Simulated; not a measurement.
# Co2F4, PBE: a self-consistent calculation at fixed positions

Program: an electronic-structure code (development build), plane waves with its own PAW datasets. The cell is a known structure type with other elements put in, at an estimated volume. It was generated, and needn't be a real material.

## Input

Lengths are in Å, energies in eV and positions fractional. Keys for the starting density, mixing and convergence are left out.

```yaml
crystal:
  lattice:
    - [4.88920482, 0.0, 0.0]
    - [0.0, 4.88920482, 0.0]
    - [0.0, 0.0, 3.21392698]
  symmetry: { detect: false, time_reversal: true }
  atoms:
    - { symbol: Co, position: [0.0, 0.0, 0.0], spin: 3.0 }
    - { symbol: Co, position: [0.5, 0.5, 0.5], spin: -3.0 }
    - { symbol: F, position: [0.304, 0.304, 0.0] }
    - { symbol: F, position: [0.696, 0.696, 0.0] }
    - { symbol: F, position: [0.804, 0.196, 0.5] }
    - { symbol: F, position: [0.196, 0.804, 0.5] }
kpoints:
  mp_grid: { grid: [4, 4, 6], shift: [0.0, 0.0, 0.0] }
magnetization:
  spin_polarized: true
scf:
  occupations: { method: fermi_dirac, width: 0.0113 }
hamiltonian:
  pseudopotentials: { kind: paw }
  xc: pbe
basis:
  ecutwfc: 420
```

## Result

- Free energy: -13484.9041 eV per cell, -2247.4840 eV per atom (its zero depends on the PAW datasets)
- Energy extrapolated to zero smearing: -13484.9041 eV per cell
- Valence electrons: 62
- k-points at the start of the run: 52
- Spin: collinear
- Total spin moment of the cell: about 0.0 μB

Electrons near each atom are the smooth valence density's integral over a sphere (radii in Å: Co 1.39, F 0.96). The spheres may overlap, only waves up to 11 Å⁻¹ are summed, and the values aren't ionic charges. The spin moments are the program's own, from other spheres that don't overlap.

| Atom | Electrons | Spin moment, μB |
|---|---|---|
| Co 1 | 16.15 | 2.56 |
| Co 2 | 16.15 | -2.56 |
| F 3 | 6.71 | -0.03 |
| F 4 | 6.71 | -0.03 |
| F 5 | 6.71 | 0.03 |
| F 6 | 6.71 | 0.03 |

Long-wave Fourier components of the smooth valence density, as its integral over the cell times exp(-iG·r), in electrons:

| h k l | d, Å | Re | Im |
|---|---|---|---|
| 1 1 0 | 3.457 | 28.9 | 0.00 |
| 1 -1 0 | 3.457 | 28.9 | 0.00 |
| 0 1 1 | 2.686 | 16.6 | 0.00 |
| 0 1 -1 | 2.686 | 16.6 | 0.00 |
| 1 0 1 | 2.686 | 16.6 | 0.00 |
| 1 0 -1 | 2.686 | 16.6 | 0.00 |
| 0 2 0 | 2.445 | 7.37 | 0.00 |
| 2 0 0 | 2.445 | 7.37 | 0.00 |
| 1 1 1 | 2.354 | -16.5 | 0.00 |
| 1 1 -1 | 2.354 | -16.5 | 0.00 |
| 1 -1 1 | 2.354 | 16.5 | 0.00 |
| 1 -1 -1 | 2.354 | 16.5 | 0.00 |
| 1 2 0 | 2.187 | 10.3 | 0.00 |
| 1 -2 0 | 2.187 | -10.3 | 0.00 |

This state isn't known to be the ground state.
